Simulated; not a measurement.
# TeI, PBE0: a self-consistent calculation at fixed positions

Program: an electronic-structure code (development build), plane waves with its own PAW datasets. The cell is a known structure type with other elements put in, then strained and with its atoms displaced. It was generated, and needn't be a real material.

## Input

Lengths are in Å, energies in eV and positions fractional. Keys for the starting density, mixing and convergence are left out.

```yaml
crystal:
  lattice:
    - [0.190952, 3.257244, 3.107446]
    - [3.463732, 0.058505, 3.239893]
    - [3.402927, 3.328885, 0.11931]
  atoms:
    - { symbol: Te, position: [0.008684, 0.00952, 0.980672] }
    - { symbol: I, position: [0.52019, 0.497744, 0.483653] }
kpoints:
  mp_grid: { grid: [3, 3, 3], shift: [0, 0, 0] }
magnetization:
  spin_polarized: false
scf:
  occupations: { method: methfessel_paxton, width: 0.0135 }
hamiltonian:
  pseudopotentials: { kind: paw }
  xc: pbe0
basis:
  ecutwfc: 420
```

## Result

The hybrid ran on the mesh above. Its free energy and density were then corrected to a 5×5×5 mesh, by adding the change that a PBE run showed between the two meshes.

- Free energy: -14498.9464 eV per cell, -7249.4732 eV per atom (its zero depends on the PAW datasets)
- Valence electrons: 33
- k-points at the start of the run: 14
- Spin: not polarised

Electrons near each atom are the smooth valence density's integral over a sphere (radii in Å: Te 1.40, I 1.40). The spheres may overlap, only waves up to 11 Å⁻¹ are summed, and the values aren't ionic charges.

| Atom | Electrons |
|---|---|
| Te 1 | 13.91 |
| I 2 | 14.95 |

Long-wave Fourier components of the smooth valence density, as its integral over the cell times exp(-iG·r), in electrons:

| h k l | d, Å | Re | Im |
|---|---|---|---|
| 1 1 1 | 3.873 | -0.81 | 0.20 |
| 0 1 0 | 3.788 | -0.81 | -0.82 |
| 0 0 1 | 3.686 | -0.80 | 0.12 |
| 1 0 0 | 3.583 | -0.72 | 0.86 |
| 0 1 1 | 3.328 | 20.9 | 1.89 |
| 1 0 1 | 3.262 | 20.7 | 0.41 |
| 1 1 0 | 3.107 | 19.9 | -2.27 |
| 1 1 2 | 2.377 | 15.3 | 1.69 |
| 1 2 1 | 2.365 | 15.3 | -0.36 |
| 1 -1 0 | 2.285 | 14.5 | -1.03 |
| 0 1 -1 | 2.257 | 14.4 | -1.92 |
| 2 1 1 | 2.243 | 14.3 | -1.34 |
| 1 0 -1 | 2.187 | 13.6 | -2.81 |
| 1 2 2 | 2.058 | -0.48 | -0.29 |

This state isn't known to be the ground state.
